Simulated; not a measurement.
# B2MgO6, a composed functional: a self-consistent calculation at fixed positions

Program: an electronic-structure code (development build), plane waves with its own PAW datasets. The cell is a crystal's, with a point defect. It was generated, and needn't be a real material.

## Input

Lengths are in Å, energies in eV and positions fractional. Keys for the starting density, mixing and convergence are left out.

```yaml
crystal:
  lattice:
    - [2.260481, 3.920056, -0.054441]
    - [-2.278806, 3.930636, -0.025528]
    - [-0.021528, -2.66103, 4.319159]
  atoms:
    - { symbol: B, position: [0.179517, 0.134151, 0.455908] }
    - { symbol: B, position: [0.826683, 0.880563, 0.54321] }
    - { symbol: Mg, position: [0.355796, 0.377736, 0.084248] }
    - { symbol: O, position: [0.57137, 0.980914, 0.730753] }
    - { symbol: O, position: [0.207675, 0.589237, 0.720846] }
    - { symbol: O, position: [0.958952, 0.205238, 0.736861] }
    - { symbol: O, position: [0.452921, 0.056438, 0.296731] }
    - { symbol: O, position: [0.827905, 0.443453, 0.28279] }
    - { symbol: O, position: [0.027899, 0.822668, 0.271579] }
kpoints:
  mp_grid: { grid: [3, 3, 3], shift: [0, 0, 0] }
magnetization:
  spin_polarized: false
scf:
  occupations: { method: cold, width: 0.0439 }
hamiltonian:
  pseudopotentials: { kind: paw }
  xc: { preset: r2scan0, exx: 0.208 }
basis:
  ecutwfc: 500
```

## Result

The hybrid ran on the mesh above. Its free energy and density were then corrected to a 5×5×4 mesh, by adding the change that an r2SCAN run showed between the two meshes.

- Free energy: -5638.1216 eV per cell, -626.4580 eV per atom (its zero depends on the PAW datasets)
- Valence electrons: 52
- k-points at the start of the run: 14
- Spin: not polarised

Electrons near each atom are the smooth valence density's integral over a sphere (radii in Å: B 1.15, Mg 1.40, O 0.95). The spheres may overlap, only waves up to 11 Å⁻¹ are summed, and the values aren't ionic charges.

| Atom | Electrons |
|---|---|
| B 1 | 3.53 |
| B 2 | 3.72 |
| Mg 3 | 9.95 |
| O 4 | 5.68 |
| O 5 | 5.48 |
| O 6 | 5.60 |
| O 7 | 5.78 |
| O 8 | 5.59 |
| O 9 | 5.70 |

Long-wave Fourier components of the smooth valence density, as its integral over the cell times exp(-iG·r), in electrons:

| h k l | d, Å | Re | Im |
|---|---|---|---|
| 0 0 1 | 4.292 | -1.62 | -3.95 |
| 1 1 -1 | 3.776 | 0.80 | 4.05 |
| 0 1 0 | 3.766 | 0.95 | -6.00 |
| 1 0 0 | 3.729 | 0.54 | -5.37 |
| 1 0 -1 | 3.381 | -4.29 | -6.29 |
| 0 1 -1 | 3.358 | -6.37 | -7.05 |
| 1 1 0 | 3.321 | -4.82 | 8.82 |
| 1 1 -2 | 2.514 | -6.73 | 3.31 |
| 0 1 1 | 2.493 | -6.10 | -1.46 |
| 1 0 1 | 2.462 | -4.31 | -3.06 |
| 1 2 -1 | 2.272 | -2.03 | 0.70 |
| 1 -1 0 | 2.269 | -2.52 | 0.68 |
| 2 1 -1 | 2.262 | -1.79 | 0.28 |
| 1 0 -2 | 2.174 | 0.18 | -5.80 |

This state isn't known to be the ground state.
